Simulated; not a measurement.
# Ta4Se8Si, r2SCAN: a self-consistent calculation at fixed positions

Program: an electronic-structure code (development build), plane waves with its own PAW datasets. The cell is a slab in vacuum. It was generated, and needn't be a real material.

## Input

Lengths are in Å, energies in eV and positions fractional. Keys for the starting density, mixing and convergence are left out.

```yaml
crystal:
  lattice:
    - [7.21751, 0.0, 0.0]
    - [3.44242, -6.29566, 0.0]
    - [0.0, 0.0, 21.89643897]
  atoms:
    - { symbol: Ta, position: [0.432377, 0.490798, 0.41091146] }
    - { symbol: Ta, position: [0.425566, 0.876276, 0.38819098] }
    - { symbol: Ta, position: [0.870651, 0.417104, 0.38998266] }
    - { symbol: Ta, position: [0.554332, 0.631823, 0.50614973] }
    - { symbol: Se, position: [0.751799, 0.764691, 0.46766377] }
    - { symbol: Se, position: [0.732065, 0.179856, 0.46803282] }
    - { symbol: Se, position: [0.199332, 0.76225, 0.46444265] }
    - { symbol: Se, position: [0.870832, 0.952254, 0.56680514] }
    - { symbol: Se, position: [0.330646, 0.507126, 0.61106497] }
    - { symbol: Se, position: [0.404447, 0.941168, 0.60685744] }
    - { symbol: Se, position: [0.875436, 0.487008, 0.61180903] }
    - { symbol: Se, position: [0.252033, 0.232923, 0.44617119] }
    - { symbol: Si, position: [0.256142, 0.258706, 0.5628187] }
kpoints:
  mp_grid: { grid: [3, 3, 1], shift: [0.5, 0.5, 0.0] }
magnetization:
  spin_polarized: false
scf:
  occupations: { method: fermi_dirac }
  lower_state_search: "off"
hamiltonian:
  pseudopotentials: { kind: paw }
  xc: r2scan
efield:
  axis: 3
  dipole_correction: true
basis:
  ecutwfc: 500
```

## Result

- Free energy: -84233.0535 eV per cell, -6479.4657 eV per atom (its zero depends on the PAW datasets)
- Energy extrapolated to zero smearing: -84232.8167 eV per cell
- Valence electrons: 184
- k-points at the start of the run: 5
- Spin: not polarised

Electrons near each atom are the smooth valence density's integral over a sphere (radii in Å: Ta 1.40, Se 1.40, Si 1.40). The spheres may overlap, only waves up to 11 Å⁻¹ are summed, and the values aren't ionic charges.

| Atom | Electrons |
|---|---|
| Ta 1 | 11.52 |
| Ta 2 | 11.02 |
| Ta 3 | 10.80 |
| Ta 4 | 11.36 |
| Se 5 | 15.36 |
| Se 6 | 15.02 |
| Se 7 | 15.52 |
| Se 8 | 14.67 |
| Se 9 | 14.86 |
| Se 10 | 14.99 |
| Se 11 | 14.72 |
| Se 12 | 15.17 |
| Si 13 | 3.28 |

Long-wave Fourier components of the smooth valence density, as its integral over the cell times exp(-iG·r), in electrons:

| h k l | d, Å | Re | Im |
|---|---|---|---|
| 0 0 1 | 21.896 | -160 | 0.52 |
| 0 0 2 | 10.948 | 97.8 | 2.89 |
| 0 0 3 | 7.299 | -27.1 | -12.4 |
| 1 0 0 | 6.333 | -18.4 | -0.19 |
| 0 1 0 | 6.296 | -11.5 | 17.1 |
| 1 1 0 | 6.190 | -0.79 | -12.0 |
| 1 0 1 | 6.083 | 16.0 | 2.44 |
| 1 0 -1 | 6.083 | 14.5 | -6.50 |
| 0 1 1 | 6.051 | 3.11 | -16.1 |
| 0 1 -1 | 6.051 | 10.7 | -15.4 |
| 1 1 1 | 5.957 | -8.25 | 2.91 |
| 1 1 -1 | 5.957 | 5.37 | 10.6 |
| 1 0 2 | 5.482 | -6.80 | -0.12 |
| 1 0 -2 | 5.482 | -7.75 | 15.3 |

This state isn't known to be the ground state.
